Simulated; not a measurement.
# In3Ho, a composed functional: a self-consistent calculation at fixed positions

Program: an electronic-structure code (development build), plane waves with its own PAW datasets. The cell is a known structure type with other elements put in, at an estimated volume. It was generated, and needn't be a real material.

## Input

Lengths are in Å, energies in eV and positions fractional. Keys for the starting density, mixing and convergence are left out.

```yaml
crystal:
  lattice:
    - [4.634494, 0.0, 0.0]
    - [0.0, 4.634494, 0.0]
    - [0.0, 0.0, 4.634494]
  atoms:
    - { symbol: In, position: [0.0, 0.5, 0.5] }
    - { symbol: In, position: [0.5, 0.0, 0.5] }
    - { symbol: In, position: [0.5, 0.5, 0.0] }
    - { symbol: Ho, position: [0.0, 0.0, 0.0], spin: 4.0 }
kpoints:
  mp_grid: { grid: [2, 2, 2], shift: [0, 0, 0] }
magnetization:
  spin_polarized: true
scf:
  occupations: { method: fermi_dirac }
hamiltonian:
  pseudopotentials: { kind: paw }
  xc:
    exchange: pbe
    correlation: pbe
    exx: { coeff: 0.305, omega: 0.308 }
basis:
  ecutwfc: 420
```

## Result

The hybrid ran on the mesh above. Its free energy and density were then corrected to a 4×4×4 mesh, by adding the change that a PBE run showed between the two meshes.

- Free energy: -28129.9663 eV per cell, -7032.4916 eV per atom (its zero depends on the PAW datasets)
- Valence electrons: 60
- Spin: collinear
- Total spin moment of the cell: about 3.8 μB

Electrons near each atom are the smooth valence density's integral over a sphere (radii in Å: In 1.40, Ho 1.40). The spheres may overlap, only waves up to 11 Å⁻¹ are summed, and the values aren't ionic charges. The spin moments are the program's own, from other spheres that don't overlap.

| Atom | Electrons | Spin moment, μB |
|---|---|---|
| In 1 | 11.46 | 0.01 |
| In 2 | 11.47 | 0.01 |
| In 3 | 11.46 | 0.01 |
| Ho 4 | 18.72 | 4.12 |

Long-wave Fourier components of the smooth valence density, as its integral over the cell times exp(-iG·r), in electrons:

| h k l | d, Å | Re | Im |
|---|---|---|---|
| 0 0 1 | 4.635 | 6.78 | 0.00 |
| 0 1 0 | 4.635 | 6.78 | 0.00 |
| 1 0 0 | 4.635 | 6.78 | 0.00 |
| 0 1 1 | 3.277 | 5.92 | 0.00 |
| 0 1 -1 | 3.277 | 5.92 | 0.00 |
| 1 0 1 | 3.277 | 5.92 | 0.00 |
| 1 0 -1 | 3.277 | 5.92 | 0.00 |
| 1 1 0 | 3.277 | 5.92 | 0.00 |
| 1 -1 0 | 3.277 | 5.92 | 0.00 |
| 1 1 1 | 2.676 | 32.5 | 0.00 |
| 1 1 -1 | 2.676 | 32.5 | 0.00 |
| 1 -1 1 | 2.676 | 32.5 | 0.00 |
| 1 -1 -1 | 2.676 | 32.5 | 0.00 |
| 0 0 2 | 2.317 | 28.1 | 0.00 |

This state isn't known to be the ground state. An open f shell has many self-consistent states, and a run often ends in a higher one.
